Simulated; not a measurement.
# SiCaO4Li2, r2SCAN: a self-consistent calculation at fixed positions

Program: an electronic-structure code (development build), plane waves with its own PAW datasets. The cell matches entry 1529968 of the Crystallography Open Database, at 1.029 times its volume per atom.

## Input

Lengths are in Å, energies in eV and positions fractional. Keys for the starting density, mixing and convergence are left out.

```yaml
crystal:
  lattice:
    - [-2.547522, 2.547522, 3.273872]
    - [2.547522, -2.547522, 3.273872]
    - [2.547522, 2.547522, -3.273872]
  atoms:
    - { symbol: Si, position: [0.0, 0.0, 0.0] }
    - { symbol: Ca, position: [0.5, 0.5, 0.0] }
    - { symbol: O, position: [0.331, 0.331, 0.378] }
    - { symbol: O, position: [0.669, 0.047, 0.0] }
    - { symbol: O, position: [0.953, 0.953, 0.622] }
    - { symbol: O, position: [0.047, 0.669, 0.0] }
    - { symbol: Li, position: [0.75, 0.25, 0.5] }
    - { symbol: Li, position: [0.25, 0.75, 0.5] }
kpoints:
  mp_grid: { grid: [5, 5, 5], shift: [0.0, 0.0, 0.0] }
magnetization:
  spin_polarized: false
scf:
  occupations: { method: methfessel_paxton, width: 0.0146 }
  lower_state_search: "off"
hamiltonian:
  pseudopotentials: { kind: paw }
  xc: r2scan
basis:
  ecutwfc: 500
```

## Result

- Free energy: -5158.1751 eV per cell, -644.7719 eV per atom (its zero depends on the PAW datasets)
- Energy extrapolated to zero smearing: -5158.1751 eV per cell
- Valence electrons: 44
- k-points at the start of the run: 18
- Spin: not polarised

Electrons near each atom are the smooth valence density's integral over a sphere (radii in Å: Si 1.40, Ca 1.40, O 0.95, Li 1.40). The spheres may overlap, only waves up to 11 Å⁻¹ are summed, and the values aren't ionic charges.

| Atom | Electrons |
|---|---|
| Si 1 | 7.00 |
| Ca 2 | 8.45 |
| O 3 | 5.86 |
| O 4 | 5.86 |
| O 5 | 5.86 |
| O 6 | 5.86 |
| Li 7 | 3.61 |
| Li 8 | 3.61 |

Long-wave Fourier components of the smooth valence density, as its integral over the cell times exp(-iG·r), in electrons:

| h k l | d, Å | Re | Im |
|---|---|---|---|
| 0 1 0 | 4.021 | -0.20 | 0.00 |
| 0 1 -1 | 4.021 | -0.20 | 0.00 |
| 1 0 0 | 4.021 | -0.20 | 0.00 |
| 1 0 -1 | 4.021 | -0.20 | 0.00 |
| 0 0 1 | 3.603 | 6.56 | 0.00 |
| 1 -1 0 | 3.603 | 6.56 | 0.00 |
| 1 1 -1 | 3.274 | -0.94 | 0.00 |
| 1 -1 1 | 2.547 | -2.91 | 0.00 |
| 1 -1 -1 | 2.547 | -2.91 | 0.00 |
| 0 2 -1 | 2.423 | 7.93 | -13.1 |
| 1 1 0 | 2.423 | 7.93 | 13.1 |
| 1 1 -2 | 2.423 | 7.93 | 13.1 |
| 2 0 -1 | 2.423 | 7.93 | -13.1 |
| 0 1 1 | 2.152 | -6.12 | 6.81 |

This state isn't known to be the ground state.
